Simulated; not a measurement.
# N4P2Li2, r2SCAN: a self-consistent calculation at fixed positions

Program: an electronic-structure code (development build), plane waves with its own PAW datasets. The cell is a crystal's, with a point defect. It was generated, and needn't be a real material. It carries a charge of -1 e.

## Input

Lengths are in Å, energies in eV and positions fractional. Keys for the starting density, mixing and convergence are left out.

```yaml
crystal:
  lattice:
    - [0.072005, 4.75428, 0.063108]
    - [4.74798, 0.072005, -0.151817]
    - [2.528095, 2.364049, -3.707608]
  atoms:
    - { symbol: "N", position: [0.381737, 0.293011, 0.710995] }
    - { symbol: "N", position: [0.707677, 0.114954, 0.230507] }
    - { symbol: "N", position: [0.912024, 0.968187, 0.742763] }
    - { symbol: P, position: [0.055227, 0.618518, 0.265581] }
    - { symbol: "N", position: [0.988084, 0.950217, 0.057657] }
    - { symbol: P, position: [0.775799, 0.251211, 0.497184] }
    - { symbol: Li, position: [0.479787, 0.501155, 0.001823] }
    - { symbol: Li, position: [0.298151, 0.742101, 0.480201] }
kpoints:
  mp_grid: { grid: [5, 5, 5], shift: [0.0, 0.5, 0.0] }
magnetization:
  spin_polarized: false
scf:
  occupations: { method: fermi_dirac }
  lower_state_search: "off"
hamiltonian:
  pseudopotentials: { kind: paw }
  xc: r2scan
total_charge: -1
basis:
  ecutwfc: 500
```

## Result

- Free energy: -3451.2476 eV per cell, -431.4059 eV per atom (its zero depends on the PAW datasets)
- Energy extrapolated to zero smearing: -3451.2098 eV per cell
- Valence electrons: 37
- k-points at the start of the run: 63
- Spin: not polarised

Electrons near each atom are the smooth valence density's integral over a sphere (radii in Å: N 1.02, P 1.39, Li 1.40). The spheres may overlap, only waves up to 11 Å⁻¹ are summed, and the values aren't ionic charges.

| Atom | Electrons |
|---|---|
| N 1 | 4.90 |
| N 2 | 4.85 |
| N 3 | 5.02 |
| P 4 | 7.03 |
| N 5 | 5.20 |
| P 6 | 7.11 |
| Li 7 | 3.24 |
| Li 8 | 3.56 |

Long-wave Fourier components of the smooth valence density, as the integral over the cell of the density times exp(-iG·r), in electrons:

| h k l | d, Å | Re | Im |
|---|---|---|---|
| 0 1 1 | 4.100 | 5.05 | 2.94 |
| 1 0 0 | 4.036 | 3.61 | 2.86 |
| 1 0 1 | 3.934 | 5.03 | -1.66 |
| 0 1 0 | 3.864 | 4.93 | -3.07 |
| 0 0 1 | 3.656 | 0.04 | -0.41 |
| 1 1 1 | 3.410 | 1.51 | 0.80 |
| 1 -1 0 | 3.303 | 2.75 | 0.94 |
| 1 -1 -1 | 2.534 | 4.45 | -8.68 |
| 1 1 2 | 2.527 | 7.28 | -8.97 |
| 1 1 0 | 2.462 | 8.04 | 8.46 |
| 1 -1 1 | 2.376 | 6.90 | 6.79 |
| 2 0 1 | 2.376 | -1.14 | 0.70 |
| 0 2 1 | 2.369 | 0.84 | 0.07 |
| 0 1 2 | 2.227 | -4.49 | 2.05 |

This state isn't known to be the ground state.
